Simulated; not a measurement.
# As2S4Li2, a composed functional: a self-consistent calculation at fixed positions

Program: an electronic-structure code (development build), plane waves with its own PAW datasets. The cell is disordered. It was generated, and needn't be a real material.

## Input

Lengths are in Å, energies in eV and positions fractional. Keys for the starting density, mixing and convergence are left out.

```yaml
crystal:
  lattice:
    - [5.420075, -0.574258, -0.550568]
    - [-0.812212, 4.890184, -1.599217]
    - [1.107119, 0.320502, 5.780619]
  atoms:
    - { symbol: As, position: [0.115808, 0.050521, 0.042315] }
    - { symbol: As, position: [0.976869, 0.340728, 0.745343] }
    - { symbol: S, position: [0.8565, 0.479397, 0.210769] }
    - { symbol: S, position: [0.759647, 0.812664, 0.712971] }
    - { symbol: S, position: [0.498489, 0.378684, 0.874509] }
    - { symbol: S, position: [0.171841, 0.891448, 0.462385] }
    - { symbol: Li, position: [0.389255, 0.441512, 0.429555] }
    - { symbol: Li, position: [0.602389, 0.897806, 0.181681] }
kpoints:
  mp_grid: { grid: [4, 4, 3], shift: [0.0, 0.0, 0.5] }
magnetization:
  spin_polarized: false
scf:
  occupations: { method: fermi_dirac }
  lower_state_search: "off"
hamiltonian:
  pseudopotentials: { kind: paw }
  xc:
    exchange: { pbe: { weight: 1.0, kappa: 0.457, mu: 0.2004 } }
    correlation: lyp
basis:
  ecutwfc: 420
```

## Result

- Free energy: -13668.0609 eV per cell, -1708.5076 eV per atom (its zero depends on the PAW datasets)
- Energy extrapolated to zero smearing: -13667.9712 eV per cell
- Valence electrons: 60
- k-points at the start of the run: 26
- Spin: not polarised

Electrons near each atom are the smooth valence density's integral over a sphere (radii in Å: As 1.40, S 1.32, Li 1.40). The spheres may overlap, only waves up to 11 Å⁻¹ are summed, and the values aren't ionic charges.

| Atom | Electrons |
|---|---|
| As 1 | 13.68 |
| As 2 | 13.67 |
| S 3 | 5.08 |
| S 4 | 5.12 |
| S 5 | 5.10 |
| S 6 | 5.11 |
| Li 7 | 2.51 |
| Li 8 | 2.48 |

Long-wave Fourier components of the smooth valence density, as the integral over the cell of the density times exp(-iG·r), in electrons:

| h k l | d, Å | Re | Im |
|---|---|---|---|
| 0 0 1 | 5.659 | 9.87 | 8.71 |
| 1 0 0 | 5.340 | 19.3 | -2.74 |
| 0 1 0 | 4.892 | 2.46 | -10.6 |
| 0 1 -1 | 4.319 | -1.07 | 0.14 |
| 1 -1 0 | 4.051 | 7.37 | -0.86 |
| 1 0 1 | 3.925 | 0.30 | 3.55 |
| 1 0 -1 | 3.844 | 9.53 | -8.94 |
| 1 -1 1 | 3.744 | -0.92 | -6.30 |
| 0 1 1 | 3.289 | 14.9 | -12.8 |
| 1 1 0 | 3.283 | 0.66 | -17.4 |
| 1 1 -1 | 3.072 | 0.11 | -3.49 |
| 1 -1 -1 | 2.975 | 16.7 | 0.48 |
| 0 0 2 | 2.829 | -3.40 | -4.22 |
| 0 1 -2 | 2.796 | 12.7 | 10.8 |

This state isn't known to be the ground state.
